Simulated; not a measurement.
# SeC2H2, PBE: a self-consistent calculation at fixed positions

Program: an electronic-structure code (development build), plane waves with its own PAW datasets. The system is an isolated atom, molecule or cluster in a periodic box.

## Input

Lengths are in Å, energies in eV and positions fractional. Keys for the starting density, mixing and convergence are left out.

```yaml
crystal:
  lattice:
    - [13.464712, 0.0, 0.0]
    - [0.0, 10.299239, 0.0]
    - [0.0, 0.0, 12.343928]
  atoms:
    - { symbol: Se, position: [0.53649113, 0.477630061, 0.591749583] }
    - { symbol: C, position: [0.506386537, 0.535337767, 0.443277165], spin: 1.0 }
    - { symbol: C, position: [0.419306495, 0.508926473, 0.400620265], spin: 1.0 }
    - { symbol: H, position: [0.63770954, 0.533007902, 0.599379735] }
    - { symbol: H, position: [0.36229046, 0.464662233, 0.4449719] }
kpoints:
  mp_grid: { grid: [1, 1, 1], shift: [0.0, 0.0, 0.0] }
magnetization:
  spin_polarized: true
scf:
  occupations: { method: fermi_dirac, width: 0.0169 }
hamiltonian:
  pseudopotentials: { kind: paw }
  xc: pbe
basis:
  ecutwfc: 420
```

## Result

- Free energy: -5997.4678 eV per cell, -1199.4936 eV per atom (its zero depends on the PAW datasets)
- Energy extrapolated to zero smearing: -5997.4678 eV per cell
- Valence electrons: 26
- k-points at the start of the run: 1
- Spin: collinear, with every site's spin moment under 0.01 μB

Electrons near each atom are the smooth valence density's integral over a sphere (radii in Å: Se 1.40, C 1.06, H 0.66). The spheres may overlap, only waves up to 11 Å⁻¹ are summed, and the values aren't ionic charges.

| Atom | Electrons |
|---|---|
| Se 1 | 15.14 |
| C 2 | 4.03 |
| C 3 | 4.26 |
| H 4 | 0.70 |
| H 5 | 0.86 |

Long-wave Fourier components of the smooth valence density, as its integral over the cell times exp(-iG·r), in electrons:

| h k l | d, Å | Re | Im |
|---|---|---|---|
| 1 0 0 | 13.465 | -23.8 | 1.81 |
| 0 0 1 | 12.344 | -21.5 | 4.96 |
| 0 1 0 | 10.299 | -24.5 | -1.05 |
| 1 0 1 | 9.099 | 16.2 | -6.38 |
| 1 0 -1 | 9.099 | 23.2 | 3.39 |
| 1 1 0 | 8.181 | 22.8 | -0.71 |
| 1 -1 0 | 8.181 | 22.2 | -2.73 |
| 0 1 1 | 7.908 | 21.6 | -3.94 |
| 0 1 -1 | 7.908 | 19.0 | 5.60 |
| 1 1 1 | 6.819 | -16.9 | 5.51 |
| 1 1 -1 | 6.819 | -20.9 | -4.26 |
| 1 -1 1 | 6.819 | -13.7 | 6.72 |
| 1 -1 -1 | 6.819 | -23.0 | -2.30 |
| 2 0 0 | 6.732 | 18.4 | -3.70 |

This state isn't known to be the ground state.
